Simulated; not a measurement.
# YbGeS4Li2, PBE: a self-consistent calculation at fixed positions

Program: an electronic-structure code (development build), plane waves with its own PAW datasets. The cell is a known structure type with other elements put in, then strained and with its atoms displaced. It was generated, and needn't be a real material.

## Input

Lengths are in Å, energies in eV and positions fractional. Keys for the starting density, mixing and convergence are left out.

```yaml
crystal:
  lattice:
    - [-3.50531, 3.181081, 3.91391]
    - [3.51105, -3.189839, 3.926238]
    - [3.440641, 3.125169, -3.921358]
  atoms:
    - { symbol: Yb, position: [0.01581, 0.010064, 0.988054] }
    - { symbol: Ge, position: [0.530149, 0.521468, 0.038254] }
    - { symbol: S, position: [0.454954, 0.446426, 0.598837] }
    - { symbol: S, position: [0.53934, 0.113125, 0.015693] }
    - { symbol: S, position: [0.848993, 0.871613, 0.375982] }
    - { symbol: S, position: [0.160844, 0.519018, 0.998243] }
    - { symbol: Li, position: [0.778787, 0.253497, 0.474575] }
    - { symbol: Li, position: [0.263419, 0.768689, 0.495401] }
kpoints:
  mp_grid: { grid: [4, 4, 4], shift: [0.5, 0.5, 0.0] }
magnetization:
  spin_polarized: false
scf:
  occupations: { method: fermi_dirac }
  lower_state_search: "off"
hamiltonian:
  pseudopotentials: { kind: paw }
  xc: pbe
basis:
  ecutwfc: 420
```

## Result

- Free energy: -22115.9018 eV per cell, -2764.4877 eV per atom (its zero depends on the PAW datasets)
- Energy extrapolated to zero smearing: -22115.8737 eV per cell
- Valence electrons: 68
- k-points at the start of the run: 32
- Spin: not polarised

Electrons near each atom are the smooth valence density's integral over a sphere (radii in Å: Yb 1.40, Ge 1.40, S 1.32, Li 1.40). The spheres may overlap, only waves up to 11 Å⁻¹ are summed, and the values aren't ionic charges.

| Atom | Electrons |
|---|---|
| Yb 1 | 21.90 |
| Ge 2 | 13.38 |
| S 3 | 5.29 |
| S 4 | 5.33 |
| S 5 | 5.53 |
| S 6 | 5.43 |
| Li 7 | 3.00 |
| Li 8 | 2.64 |

Long-wave Fourier components of the smooth valence density, as its integral over the cell times exp(-iG·r), in electrons:

| h k l | d, Å | Re | Im |
|---|---|---|---|
| 0 1 0 | 5.205 | 6.58 | -0.45 |
| 1 0 -1 | 5.197 | 3.87 | -4.45 |
| 0 1 -1 | 4.919 | 5.80 | -2.46 |
| 1 0 0 | 4.908 | 5.06 | -0.17 |
| 1 -1 0 | 4.716 | 29.0 | 0.77 |
| 0 0 1 | 4.625 | 28.5 | -2.56 |
| 1 1 -1 | 3.920 | 17.5 | -4.51 |
| 1 -1 -1 | 3.475 | 21.3 | 0.32 |
| 1 -1 1 | 3.153 | 21.6 | -1.34 |
| 0 2 -1 | 3.019 | 30.2 | -12.4 |
| 2 0 -1 | 3.011 | 28.0 | -15.4 |
| 1 1 -2 | 2.992 | 27.4 | 2.39 |
| 1 1 0 | 2.989 | 27.9 | 2.31 |
| 1 -2 0 | 2.860 | 6.74 | -5.06 |

This state isn't known to be the ground state.
